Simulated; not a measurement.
# BaCd4Ge3, a composed functional: a self-consistent calculation at fixed positions

Program: an electronic-structure code (development build), plane waves with its own PAW datasets. The cell is a known structure type with other elements put in, at an estimated volume. It was generated, and needn't be a real material.

## Input

Lengths are in Å, energies in eV and positions fractional. Keys for the starting density, mixing and convergence are left out.

```yaml
crystal:
  lattice:
    - [4.316873, 0.0, 0.0]
    - [-2.158437, 3.738525, 0.0]
    - [-2.158437, 1.246175, 11.879629]
  atoms:
    - { symbol: Ba, position: [0.5, 0.5, 0.5] }
    - { symbol: Cd, position: [0.08647, 0.91353, 0.25941] }
    - { symbol: Cd, position: [0.91353, 0.08647, 0.74059] }
    - { symbol: Cd, position: [0.30242, 0.69758, 0.90726] }
    - { symbol: Cd, position: [0.69758, 0.30242, 0.09274] }
    - { symbol: Ge, position: [0.231, 0.769, 0.693] }
    - { symbol: Ge, position: [0.769, 0.231, 0.307] }
    - { symbol: Ge, position: [0.0, 0.0, 0.0] }
kpoints:
  mp_grid: { grid: [3, 3, 1], shift: [0, 0, 0] }
magnetization:
  spin_polarized: false
scf:
  occupations: { method: fermi_dirac, width: 0.0419 }
hamiltonian:
  pseudopotentials: { kind: paw }
  xc: { exchange: pbe, correlation: pbe, exx: { coeff: 0.315 } }
basis:
  ecutwfc: 420
```

## Result

The hybrid ran on the mesh above. Its free energy and density were then corrected to a 5×5×2 mesh, by adding the change that a PBE run showed between the two meshes.

- Free energy: -51875.7370 eV per cell, -6484.4671 eV per atom (its zero depends on the PAW datasets)
- Valence electrons: 132
- k-points at the start of the run: 4
- Spin: not polarised

Electrons near each atom are the smooth valence density's integral over a sphere (radii in Å: Ba 1.40, Cd 1.40, Ge 1.40). The spheres may overlap, only waves up to 11 Å⁻¹ are summed, and the values aren't ionic charges.

| Atom | Electrons |
|---|---|
| Ba 1 | 7.39 |
| Cd 2 | 18.94 |
| Cd 3 | 18.94 |
| Cd 4 | 18.84 |
| Cd 5 | 18.84 |
| Ge 6 | 13.13 |
| Ge 7 | 13.13 |
| Ge 8 | 12.98 |

Long-wave Fourier components of the smooth valence density, as its integral over the cell times exp(-iG·r), in electrons:

| h k l | d, Å | Re | Im |
|---|---|---|---|
| 0 0 1 | 11.880 | 25.0 | 0.00 |
| 0 0 2 | 5.940 | -20.6 | 0.00 |
| 0 0 3 | 3.960 | 25.7 | 0.00 |
| 0 1 0 | 3.718 | 24.8 | 0.00 |
| 1 0 0 | 3.718 | 24.8 | 0.00 |
| 1 -1 -1 | 3.718 | 24.8 | 0.00 |
| 0 1 1 | 3.659 | -15.4 | 0.00 |
| 1 0 -1 | 3.659 | -15.4 | 0.00 |
| 1 -1 0 | 3.659 | -15.4 | 0.00 |
| 0 1 -1 | 3.447 | 24.0 | 0.00 |
| 1 0 1 | 3.447 | 24.0 | 0.00 |
| 1 -1 -2 | 3.447 | 24.0 | 0.00 |
| 0 1 2 | 3.311 | -36.8 | 0.00 |
| 1 0 -2 | 3.311 | -36.8 | 0.00 |

This state isn't known to be the ground state.
